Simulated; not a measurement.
# Tb2Si4Ag4, PBE: a self-consistent calculation at fixed positions

Program: an electronic-structure code (development build), plane waves with its own PAW datasets. The cell is strained, with displaced atoms. It was generated, and needn't be a real material.

## Input

Lengths are in Å, energies in eV and positions fractional. Keys for the starting density, mixing and convergence are left out.

```yaml
crystal:
  lattice:
    - [-0.145616, 8.16857, -0.068874]
    - [4.050123, -0.072808, 0.00763]
    - [1.978752, 2.050443, -5.35458]
  atoms:
    - { symbol: Tb, position: [0.020055, 0.959831, 0.971427] }
    - { symbol: Tb, position: [0.523894, 0.037781, 0.972178] }
    - { symbol: Si, position: [0.183749, 0.382521, 0.236023] }
    - { symbol: Si, position: [0.689547, 0.421021, 0.17552] }
    - { symbol: Si, position: [0.296068, 0.61548, 0.796705] }
    - { symbol: Si, position: [0.802199, 0.563783, 0.808225] }
    - { symbol: Ag, position: [0.379759, 0.256804, 0.47574] }
    - { symbol: Ag, position: [0.862025, 0.265629, 0.487701] }
    - { symbol: Ag, position: [0.14948, 0.67943, 0.521428] }
    - { symbol: Ag, position: [0.636615, 0.71106, 0.489626] }
kpoints:
  mp_grid: { grid: [3, 5, 4], shift: [0.5, 0.5, 0.0] }
magnetization:
  spin_polarized: false
scf:
  occupations: { method: fermi_dirac }
  lower_state_search: "off"
hamiltonian:
  pseudopotentials: { kind: paw }
  xc: pbe
basis:
  ecutwfc: 420
```

## Result

- Free energy: -52784.5110 eV per cell, -5278.4511 eV per atom (its zero depends on the PAW datasets)
- Energy extrapolated to zero smearing: -52783.6848 eV per cell
- Valence electrons: 130
- k-points at the start of the run: 31
- Spin: not polarised

Electrons near each atom are the smooth valence density's integral over a sphere (radii in Å: Tb 1.40, Si 1.40, Ag 1.40). The spheres may overlap, only waves up to 11 Å⁻¹ are summed, and the values aren't ionic charges.

| Atom | Electrons |
|---|---|
| Tb 1 | 16.93 |
| Tb 2 | 16.95 |
| Si 3 | 3.63 |
| Si 4 | 3.91 |
| Si 5 | 3.66 |
| Si 6 | 3.86 |
| Ag 7 | 18.39 |
| Ag 8 | 18.32 |
| Ag 9 | 18.47 |
| Ag 10 | 18.30 |

Long-wave Fourier components of the smooth valence density, as its integral over the cell times exp(-iG·r), in electrons:

| h k l | d, Å | Re | Im |
|---|---|---|---|
| 1 0 0 | 7.584 | -2.26 | 0.91 |
| 1 0 1 | 5.411 | 3.78 | 3.85 |
| 0 0 1 | 5.341 | -31.0 | 2.98 |
| 2 0 1 | 3.834 | 33.2 | -4.17 |
| 2 0 0 | 3.792 | 12.5 | -7.35 |
| 0 1 0 | 3.789 | 8.47 | -1.73 |
| 0 1 1 | 3.781 | 27.7 | 6.13 |
| 1 0 -1 | 3.760 | 0.41 | -2.10 |
| 1 -1 0 | 3.632 | -3.95 | -4.46 |
| 1 1 1 | 3.530 | -0.59 | 7.65 |
| 1 -1 -1 | 3.255 | 0.48 | -4.21 |
| 1 1 0 | 3.190 | 0.11 | 6.85 |
| 2 -1 0 | 2.927 | -19.5 | 4.26 |
| 1 0 2 | 2.874 | -4.17 | -2.33 |

This state isn't known to be the ground state.
